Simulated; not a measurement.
# LaO3, r2SCAN: a self-consistent calculation at fixed positions

Program: an electronic-structure code (development build), plane waves with its own PAW datasets. The system is an isolated atom, molecule or cluster in a periodic box.

## Input

Lengths are in Å, energies in eV and positions fractional. Keys for the starting density, mixing and convergence are left out.

```yaml
crystal:
  lattice:
    - [12.97853, 0.0, 0.0]
    - [0.0, 12.97853, 0.0]
    - [0.0, 0.0, 12.97853]
  atoms:
    - { symbol: La, position: [0.5, 0.5, 0.5] }
    - { symbol: O, position: [0.660823299, 0.5, 0.566068915] }
    - { symbol: O, position: [0.419588351, 0.639277062, 0.566068915] }
    - { symbol: O, position: [0.419588351, 0.360722938, 0.566068915] }
kpoints:
  mp_grid: { grid: [1, 1, 1], shift: [0.0, 0.0, 0.0] }
magnetization:
  spin_polarized: true
scf:
  occupations: { method: fermi_dirac }
hamiltonian:
  pseudopotentials: { kind: paw }
  xc: r2scan
basis:
  ecutwfc: 500
```

## Result

- Free energy: -7964.2042 eV per cell, -1991.0511 eV per atom (its zero depends on the PAW datasets)
- Energy extrapolated to zero smearing: -7964.2037 eV per cell
- Valence electrons: 29
- k-points at the start of the run: 1
- Spin: collinear
- Total spin moment of the cell: about 3.0 μB

Electrons near each atom are the smooth valence density's integral over a sphere (radii in Å: La 1.40, O 0.95). The spheres may overlap, only waves up to 11 Å⁻¹ are summed, and the values aren't ionic charges. The spin moments are the program's own, from other spheres that don't overlap.

| Atom | Electrons | Spin moment, μB |
|---|---|---|
| La 1 | 8.34 | -0.01 |
| O 2 | 5.36 | 0.90 |
| O 3 | 5.36 | 0.90 |
| O 4 | 5.36 | 0.90 |

Long-wave Fourier components of the smooth valence density, as its integral over the cell times exp(-iG·r), in electrons:

| h k l | d, Å | Re | Im |
|---|---|---|---|
| 0 0 1 | 12.979 | -26.5 | 7.67 |
| 0 1 0 | 12.979 | -23.6 | 0.00 |
| 1 0 0 | 12.979 | -23.6 | -0.79 |
| 0 1 1 | 9.177 | 21.6 | -5.73 |
| 0 1 -1 | 9.177 | 21.6 | 5.73 |
| 1 0 1 | 9.177 | 22.0 | -5.02 |
| 1 0 -1 | 9.177 | 21.3 | 6.42 |
| 1 1 0 | 9.177 | 19.0 | -1.44 |
| 1 -1 0 | 9.177 | 19.0 | -1.44 |
| 1 1 1 | 7.493 | -16.9 | 5.36 |
| 1 1 -1 | 7.493 | -18.1 | -2.78 |
| 1 -1 1 | 7.493 | -16.9 | 5.36 |
| 1 -1 -1 | 7.493 | -18.1 | -2.78 |
| 0 0 2 | 6.489 | 20.0 | -13.1 |

This state isn't known to be the ground state.
